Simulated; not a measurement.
# PdPtF12MgPb, LDA +U: a self-consistent calculation at fixed positions

Program: an electronic-structure code (development build), plane waves with its own PAW datasets. The cell is a stack of two films. It was generated, and needn't be a real material.

## Input

Lengths are in Å, energies in eV and positions fractional. Keys for the starting density, mixing and convergence are left out.

```yaml
crystal:
  lattice:
    - [5.056961, 0.075822, -0.21702]
    - [-2.460257, 4.701778, 0.098258]
    - [-0.414191, -0.021746, 9.91996]
  atoms:
    - { symbol: Pd, position: [0.327119, 0.437022, 0.046226] }
    - { symbol: Pt, position: [0.681139, 0.115221, 0.280772] }
    - { symbol: F, position: [0.347675, 0.067082, 0.386004] }
    - { symbol: F, position: [0.635966, 0.790338, 0.385748] }
    - { symbol: F, position: [0.988692, 0.42065, 0.387574] }
    - { symbol: F, position: [0.968985, 0.117273, 0.175273] }
    - { symbol: F, position: [0.671832, 0.443731, 0.180215] }
    - { symbol: F, position: [0.371716, 0.792902, 0.193016] }
    - { symbol: Mg, position: [0.862456, 0.017494, 0.807015] }
    - { symbol: Pb, position: [0.489213, 0.368533, 0.548354] }
    - { symbol: F, position: [0.069339, 0.16469, 0.605712] }
    - { symbol: F, position: [0.135788, 0.333196, 0.911244] }
    - { symbol: F, position: [0.631506, 0.214169, 0.747566] }
    - { symbol: F, position: [0.969862, 0.59066, 0.521634] }
    - { symbol: F, position: [0.532379, 0.709607, 0.661754] }
    - { symbol: F, position: [0.097121, 0.810446, 0.858941] }
kpoints:
  mp_grid: { grid: [4, 4, 2], shift: [0.0, 0.0, 0.0] }
magnetization:
  spin_polarized: true
scf:
  occupations: { method: fermi_dirac }
hamiltonian:
  pseudopotentials: { kind: paw }
  xc: lda
  hubbard:
    projectors: all-electron-ortho-atomic
    sites: [{ species: Pd, l: d, u_eff: 4.0 }]
basis:
  ecutwfc: 420
```

## Result

- Free energy: -42103.3561 eV per cell, -2631.4598 eV per atom (its zero depends on the PAW datasets)
- Energy extrapolated to zero smearing: -42103.2761 eV per cell
- Valence electrons: 144
- k-points at the start of the run: 20
- Spin: collinear
- Total spin moment of the cell: about -0.7 μB

Electrons near each atom are the smooth valence density's integral over a sphere (radii in Å: Pd 1.40, Pt 1.40, F 0.96, Mg 1.40, Pb 1.40). The spheres may overlap, only waves up to 11 Å⁻¹ are summed, and the values aren't ionic charges. The spin moments are the program's own, from other spheres that don't overlap.

| Atom | Electrons | Spin moment, μB |
|---|---|---|
| Pd 1 | 18.34 | -0.01 |
| Pt 2 | 17.75 | -0.05 |
| F 3 | 6.67 | -0.01 |
| F 4 | 6.68 | 0.00 |
| F 5 | 6.67 | -0.20 |
| F 6 | 6.71 | 0.00 |
| F 7 | 6.68 | 0.00 |
| F 8 | 6.69 | -0.03 |
| Mg 9 | 9.49 | 0.00 |
| Pb 10 | 12.02 | 0.00 |
| F 11 | 6.66 | -0.01 |
| F 12 | 7.14 | 0.01 |
| F 13 | 6.66 | 0.00 |
| F 14 | 6.57 | -0.28 |
| F 15 | 6.65 | 0.00 |
| F 16 | 6.62 | 0.01 |

Eigenvalues of the Hubbard occupation matrices (spin up; spin down):

- Pd 1 4d: 0.34 0.97 0.98 0.99 1.00; 0.33 0.97 0.98 0.99 1.00

Long-wave Fourier components of the smooth valence density, as its integral over the cell times exp(-iG·r), in electrons:

| h k l | d, Å | Re | Im |
|---|---|---|---|
| 0 0 1 | 9.893 | -8.80 | -14.0 |
| 0 0 2 | 4.947 | -8.82 | -0.50 |
| 0 1 0 | 4.738 | -2.47 | -24.6 |
| 1 0 0 | 4.506 | -8.89 | 3.51 |
| 1 -1 0 | 4.398 | 4.41 | 19.1 |
| 0 1 -1 | 4.277 | 0.67 | -0.32 |
| 0 1 1 | 4.269 | -9.06 | -1.91 |
| 1 0 -1 | 4.224 | 0.61 | -29.0 |
| 1 -1 -1 | 4.132 | 5.09 | -2.61 |
| 1 0 1 | 3.987 | 11.8 | -3.59 |
| 1 -1 1 | 3.915 | 14.2 | 31.4 |
| 1 0 -2 | 3.466 | 10.3 | -45.2 |
| 0 1 -2 | 3.426 | -30.2 | -18.5 |
| 0 1 2 | 3.417 | -38.4 | 18.1 |

This state isn't known to be the ground state.
